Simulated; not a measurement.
# Li2Eu2P2Hg8, r2SCAN: a self-consistent calculation at fixed positions

Program: an electronic-structure code (development build), plane waves with its own PAW datasets. The cell is a slab in vacuum. It was generated, and needn't be a real material.

## Input

Lengths are in Å, energies in eV and positions fractional. Keys for the starting density, mixing and convergence are left out.

```yaml
crystal:
  lattice:
    - [6.021394, 0.0, 0.0]
    - [-2.711071, 5.488779, 0.0]
    - [0.0, 0.0, 25.71870846]
  atoms:
    - { symbol: Li, position: [0.639419, 0.560539, 0.63526742] }
    - { symbol: Li, position: [0.653102, 0.625085, 0.42772144] }
    - { symbol: Eu, position: [0.117348, 0.050356, 0.6358145] }
    - { symbol: Eu, position: [0.10496, 0.144682, 0.42367016] }
    - { symbol: P, position: [0.389767, 0.783957, 0.53805273] }
    - { symbol: P, position: [0.872323, 0.433942, 0.33837511] }
    - { symbol: Hg, position: [0.92875, 0.805369, 0.3355208] }
    - { symbol: Hg, position: [0.77289, 0.895025, 0.52166971] }
    - { symbol: Hg, position: [0.451349, 0.162913, 0.53018259] }
    - { symbol: Hg, position: [0.18184, 0.426139, 0.33049871] }
    - { symbol: Hg, position: [0.74667, 0.19154, 0.66950129] }
    - { symbol: Hg, position: [0.214486, 0.649323, 0.5976688] }
    - { symbol: Hg, position: [0.651962, 0.194484, 0.40085533] }
    - { symbol: Hg, position: [0.217207, 0.661493, 0.46587519] }
kpoints:
  mp_grid: { grid: [4, 4, 1], shift: [0.0, 0.0, 0.0] }
magnetization:
  spin_polarized: false
scf:
  occupations: { method: gaussian, width: 0.2055 }
hamiltonian:
  pseudopotentials: { kind: paw }
  xc: r2scan
efield:
  axis: 3
  dipole_correction: true
  amplitude: -0.166
basis:
  ecutwfc: 500
```

## Result

- Free energy: -130082.0839 eV per cell, -9291.5774 eV per atom (its zero depends on the PAW datasets)
- Energy extrapolated to zero smearing: -130081.9365 eV per cell
- Valence electrons: 210
- k-points at the start of the run: 10
- Spin: not polarised

Electrons near each atom are the smooth valence density's integral over a sphere (radii in Å: Li 1.40, Eu 1.40, P 1.39, Hg 1.40). The spheres may overlap, only waves up to 11 Å⁻¹ are summed, and the values aren't ionic charges.

| Atom | Electrons |
|---|---|
| Li 1 | 2.46 |
| Li 2 | 2.58 |
| Eu 3 | 14.74 |
| Eu 4 | 14.78 |
| P 5 | 7.57 |
| P 6 | 6.50 |
| Hg 7 | 18.83 |
| Hg 8 | 18.88 |
| Hg 9 | 18.80 |
| Hg 10 | 19.09 |
| Hg 11 | 18.58 |
| Hg 12 | 19.24 |
| Hg 13 | 18.86 |
| Hg 14 | 18.91 |

Long-wave Fourier components of the smooth valence density, as its integral over the cell times exp(-iG·r), in electrons:

| h k l | d, Å | Re | Im |
|---|---|---|---|
| 0 0 1 | 25.719 | -158 | -12.1 |
| 0 0 2 | 12.859 | 48.0 | 11.5 |
| 0 0 3 | 8.573 | 32.3 | 0.15 |
| 0 0 4 | 6.430 | -35.6 | -9.26 |
| 0 1 0 | 5.489 | 20.8 | -10.0 |
| 1 0 0 | 5.399 | 23.4 | -12.1 |
| 0 1 1 | 5.368 | -16.0 | 20.2 |
| 0 1 -1 | 5.368 | -24.5 | -15.3 |
| 1 0 1 | 5.284 | -12.6 | -2.23 |
| 1 0 -1 | 5.284 | -4.61 | 29.5 |
| 1 -1 0 | 5.156 | -19.1 | 11.3 |
| 0 0 5 | 5.144 | -8.30 | 6.80 |
| 1 -1 1 | 5.056 | 16.1 | -21.5 |
| 1 -1 -1 | 5.056 | 15.3 | 6.52 |

This state isn't known to be the ground state.
